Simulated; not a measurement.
# N2Pu2, r2SCAN: a self-consistent calculation at fixed positions

Program: an electronic-structure code (development build), plane waves with its own PAW datasets. The cell is a known structure type with other elements put in, at an estimated volume. It was generated, and needn't be a real material.

## Input

Lengths are in Å, energies in eV and positions fractional. Keys for the starting density, mixing and convergence are left out.

```yaml
crystal:
  lattice:
    - [2.486162, 2.486162, 4.972324]
    - [-2.486162, 2.486162, 0.0]
    - [2.486162, 2.486162, 0.0]
  atoms:
    - { symbol: "N", position: [0.0, 0.0, 0.0] }
    - { symbol: "N", position: [0.5, 0.5, 0.0] }
    - { symbol: Pu, position: [0.0, 0.5, 0.5], spin: 5.0 }
    - { symbol: Pu, position: [0.5, 0.0, 0.5], spin: -5.0 }
kpoints:
  mp_grid: { grid: [4, 5, 6], shift: [0.5, 0.0, 0.5] }
magnetization:
  spin_polarized: true
scf:
  occupations: { method: fermi_dirac }
hamiltonian:
  pseudopotentials: { kind: paw }
  xc: r2scan
basis:
  ecutwfc: 500
```

## Result

- Free energy: -30932.9061 eV per cell, -7733.2265 eV per atom (its zero depends on the PAW datasets)
- Energy extrapolated to zero smearing: -30932.8605 eV per cell
- Valence electrons: 42
- k-points at the start of the run: 60 (the crystal's symmetry wasn't imposed)
- Spin: collinear
- Total spin moment of the cell: about -9.8 μB

Electrons near each atom are the smooth valence density's integral over a sphere (radii in Å: N 1.02, Pu 1.40). The spheres may overlap, only waves up to 11 Å⁻¹ are summed, and the values aren't ionic charges. The spin moments are the program's own, from other spheres that don't overlap.

| Atom | Electrons | Spin moment, μB |
|---|---|---|
| N 1 | 4.89 | 0.20 |
| N 2 | 4.87 | 0.29 |
| Pu 3 | 13.33 | -4.30 |
| Pu 4 | 13.35 | -4.34 |

Long-wave Fourier components of the smooth valence density, as the integral over the cell of the density times exp(-iG·r), in electrons:

| h k l | d, Å | Re | Im |
|---|---|---|---|
| 0 0 1 | 2.871 | -7.26 | 0.00 |
| 1 1 0 | 2.871 | -7.26 | 0.00 |
| 1 -1 0 | 2.871 | -7.26 | 0.00 |
| 2 0 1 | 2.871 | -7.27 | 0.00 |
| 1 1 1 | 2.486 | 17.0 | 0.00 |
| 1 -1 1 | 2.486 | 17.0 | 0.00 |
| 2 0 0 | 2.486 | 17.0 | 0.00 |
| 1 0 -1 | 2.030 | 0.04 | 0.00 |
| 2 1 0 | 2.030 | 0.04 | 0.00 |
| 2 -1 0 | 2.030 | 0.04 | 0.00 |
| 3 0 1 | 2.030 | 0.04 | 0.00 |
| 0 2 0 | 1.758 | 7.67 | 0.00 |
| 1 1 -1 | 1.758 | 7.69 | 0.00 |
| 1 -1 -1 | 1.758 | 7.69 | 0.00 |

This state isn't known to be the ground state. An open f shell has many self-consistent states, and a run often ends in a higher one.
